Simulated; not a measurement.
# V2O4, PBE +U with spin-orbit coupling: a self-consistent calculation at fixed positions

Program: an electronic-structure code (development build), plane waves with its own PAW datasets. The cell is a known structure type with other elements put in, at an estimated volume. It was generated, and needn't be a real material.

## Input

Lengths are in Å, energies in eV and positions fractional. Keys for the starting density, mixing and convergence are left out.

```yaml
crystal:
  lattice:
    - [4.62431212, 0.0, 0.0]
    - [0.0, 4.62431212, 0.0]
    - [0.0, 0.0, 3.03979933]
  atoms:
    - { symbol: V, position: [0.0, 0.0, 0.0] }
    - { symbol: V, position: [0.5, 0.5, 0.5] }
    - { symbol: O, position: [0.304, 0.304, 0.0] }
    - { symbol: O, position: [0.696, 0.696, 0.0] }
    - { symbol: O, position: [0.804, 0.196, 0.5] }
    - { symbol: O, position: [0.196, 0.804, 0.5] }
kpoints:
  mp_grid: { grid: [4, 4, 6], shift: [0.5, 0.5, 0.5] }
magnetization:
  noncollinear: true
  spin_orbit: true
scf:
  occupations: { method: fermi_dirac }
hamiltonian:
  pseudopotentials: { kind: paw_fr }
  xc: pbe
  hubbard:
    projectors: all-electron-ortho-atomic
    sites: [{ species: V, l: d, u_eff: 5.08 }]
basis:
  ecutwfc: 420
```

## Result

- Free energy: -8088.2528 eV per cell, -1348.0421 eV per atom (its zero depends on the PAW datasets)
- Energy extrapolated to zero smearing: -8088.2274 eV per cell
- Valence electrons: 50
- k-points at the start of the run: 48 (the crystal's symmetry wasn't imposed)
- Spin: spinor wavefunctions, with every site's spin moment under 0.01 μB

Electrons near each atom are the smooth valence density's integral over a sphere (radii in Å: V 1.40, O 0.95). The spheres may overlap, only waves up to 11 Å⁻¹ are summed, and the values aren't ionic charges.

| Atom | Electrons |
|---|---|
| V 1 | 12.71 |
| V 2 | 12.76 |
| O 3 | 5.70 |
| O 4 | 5.70 |
| O 5 | 5.71 |
| O 6 | 5.71 |

Eigenvalues of the Hubbard occupation matrices (spin and orbital together):

- V 1 3d: 0.10 0.10 0.17 0.17 0.32 0.32 0.36 0.36 0.56 0.56
- V 2 3d: 0.09 0.09 0.13 0.13 0.26 0.26 0.28 0.28 0.80 0.80

Long-wave Fourier components of the smooth valence density, as its integral over the cell times exp(-iG·r), in electrons:

| h k l | d, Å | Re | Im |
|---|---|---|---|
| 0 1 0 | 4.624 | -0.07 | 0.00 |
| 1 0 0 | 4.624 | -0.07 | 0.00 |
| 1 1 0 | 3.270 | 19.1 | 0.00 |
| 1 -1 0 | 3.270 | 19.2 | 0.00 |
| 0 1 1 | 2.540 | 9.01 | 0.00 |
| 0 1 -1 | 2.540 | 9.01 | 0.00 |
| 1 0 1 | 2.540 | 9.01 | 0.00 |
| 1 0 -1 | 2.540 | 9.01 | 0.00 |
| 0 2 0 | 2.312 | 1.96 | 0.00 |
| 2 0 0 | 2.312 | 1.96 | 0.00 |
| 1 1 1 | 2.226 | -12.4 | 0.00 |
| 1 1 -1 | 2.226 | -12.4 | 0.00 |
| 1 -1 1 | 2.226 | 12.3 | 0.00 |
| 1 -1 -1 | 2.226 | 12.3 | 0.00 |

A later search on this cell and these settings reached a state 328 meV per atom lower, so the state above isn't the ground state.
